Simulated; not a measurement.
# Ni2TiGa, r2SCAN: a self-consistent calculation at fixed positions

Program: an electronic-structure code (development build), plane waves with its own PAW datasets. The cell matches entry 1522461 of the Crystallography Open Database, at 1.034 times its volume per atom.

## Input

Lengths are in Å, energies in eV and positions fractional. Keys for the starting density, mixing and convergence are left out.

```yaml
crystal:
  lattice:
    - [0.0, 2.97266, 2.97266]
    - [2.97266, 0.0, 2.97266]
    - [2.97266, 2.97266, 0.0]
  atoms:
    - { symbol: Ni, position: [0.25, 0.25, 0.25] }
    - { symbol: Ni, position: [0.75, 0.75, 0.75] }
    - { symbol: Ti, position: [0.5, 0.5, 0.5] }
    - { symbol: Ga, position: [0.0, 0.0, 0.0] }
kpoints:
  mp_grid: { grid: [5, 5, 5], shift: [0.0, 0.0, 0.0] }
magnetization:
  spin_polarized: false
scf:
  occupations: { method: cold, width: 0.0112 }
  lower_state_search: "off"
hamiltonian:
  pseudopotentials: { kind: paw }
  xc: r2scan
basis:
  ecutwfc: 500
```

## Result

- Free energy: -17987.3520 eV per cell, -4496.8380 eV per atom (its zero depends on the PAW datasets)
- Energy extrapolated to zero smearing: -17987.3518 eV per cell
- Valence electrons: 61
- k-points at the start of the run: 10
- Spin: not polarised

Electrons near each atom are the smooth valence density's integral over a sphere (radii in Å: Ni 1.38, Ti 1.40, Ga 1.40). The spheres may overlap, only waves up to 11 Å⁻¹ are summed, and the values aren't ionic charges.

| Atom | Electrons |
|---|---|
| Ni 1 | 17.93 |
| Ni 2 | 17.93 |
| Ti 3 | 11.03 |
| Ga 4 | 12.48 |

Long-wave Fourier components of the smooth valence density, as its integral over the cell times exp(-iG·r), in electrons:

| h k l | d, Å | Re | Im |
|---|---|---|---|
| 0 1 0 | 3.433 | 1.74 | 0.00 |
| 1 0 0 | 3.433 | 1.74 | 0.00 |
| 0 0 1 | 3.433 | 1.74 | 0.00 |
| 1 1 1 | 3.433 | 1.74 | 0.00 |
| 0 1 1 | 2.973 | -11.0 | 0.00 |
| 1 0 1 | 2.973 | -11.0 | 0.00 |
| 1 1 0 | 2.973 | -11.0 | 0.00 |
| 1 -1 0 | 2.102 | 34.1 | 0.00 |
| 0 1 -1 | 2.102 | 34.1 | 0.00 |
| 1 0 -1 | 2.102 | 34.1 | 0.00 |
| 1 2 1 | 2.102 | 34.1 | 0.00 |
| 2 1 1 | 2.102 | 34.1 | 0.00 |
| 1 1 2 | 2.102 | 34.1 | 0.00 |
| 1 -1 1 | 1.793 | 2.23 | 0.00 |

This state isn't known to be the ground state.
